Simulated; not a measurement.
# Nb3Mn3Ge3, a composed functional: a self-consistent calculation at fixed positions

Program: an electronic-structure code (development build), plane waves with its own PAW datasets. The cell is strained, with displaced atoms. It was generated, and needn't be a real material.

## Input

Lengths are in Å, energies in eV and positions fractional. Keys for the starting density, mixing and convergence are left out.

```yaml
crystal:
  lattice:
    - [6.521417, -0.130222, -0.020784]
    - [-3.373484, 5.600774, 0.01689]
    - [-0.011539, 0.004166, 3.506068]
  atoms:
    - { symbol: Nb, position: [0.583342, 0.003308, 0.492975] }
    - { symbol: Nb, position: [0.418716, 0.428483, 0.501576] }
    - { symbol: Nb, position: [0.996514, 0.579477, 0.502616] }
    - { symbol: Mn, position: [0.257489, 0.006466, 0.987356] }
    - { symbol: Mn, position: [0.744271, 0.749367, 0.998351] }
    - { symbol: Mn, position: [0.004571, 0.247718, 0.007519] }
    - { symbol: Ge, position: [0.328151, 0.666203, 0.010906] }
    - { symbol: Ge, position: [0.669362, 0.339647, 0.993908] }
    - { symbol: Ge, position: [0.995773, 0.998152, 0.491473] }
kpoints:
  mp_grid: { grid: [2, 2, 4], shift: [0, 0, 0] }
magnetization:
  spin_polarized: false
scf:
  occupations: { method: fermi_dirac }
hamiltonian:
  pseudopotentials: { kind: paw }
  xc: { exchange: pbe, correlation: pbe, exx: { coeff: 0.278 } }
basis:
  ecutwfc: 420
```

## Result

The hybrid ran on the mesh above. Its free energy and density were then corrected to a 3×3×5 mesh, by adding the change that a PBE run showed between the two meshes.

- Free energy: -38241.5932 eV per cell, -4249.0659 eV per atom (its zero depends on the PAW datasets)
- Valence electrons: 126
- k-points at the start of the run: 12
- Spin: not polarised

Electrons near each atom are the smooth valence density's integral over a sphere (radii in Å: Nb 1.40, Mn 1.40, Ge 1.40). The spheres may overlap, only waves up to 11 Å⁻¹ are summed, and the values aren't ionic charges.

| Atom | Electrons |
|---|---|
| Nb 1 | 11.42 |
| Nb 2 | 11.39 |
| Nb 3 | 11.46 |
| Mn 4 | 14.94 |
| Mn 5 | 15.08 |
| Mn 6 | 14.98 |
| Ge 7 | 13.76 |
| Ge 8 | 13.75 |
| Ge 9 | 13.71 |

Long-wave Fourier components of the smooth valence density, as its integral over the cell times exp(-iG·r), in electrons:

| h k l | d, Å | Re | Im |
|---|---|---|---|
| 1 -1 0 | 5.717 | 5.95 | 0.76 |
| 0 1 0 | 5.532 | 4.85 | 0.13 |
| 1 0 0 | 5.519 | 5.01 | 0.25 |
| 0 0 1 | 3.506 | 21.2 | -0.54 |
| 1 -2 0 | 3.267 | 10.7 | -7.95 |
| 2 -1 0 | 3.259 | 10.8 | 9.54 |
| 1 1 0 | 3.156 | 9.62 | -8.98 |
| 1 -1 -1 | 2.998 | -5.98 | -0.33 |
| 1 -1 1 | 2.980 | -1.11 | -0.40 |
| 1 0 -1 | 2.965 | -4.41 | -0.21 |
| 0 1 1 | 2.964 | -3.65 | -0.56 |
| 0 1 -1 | 2.958 | -4.24 | -0.53 |
| 1 0 1 | 2.954 | -4.43 | -1.44 |
| 2 -2 0 | 2.859 | 2.95 | 2.40 |

This state isn't known to be the ground state.
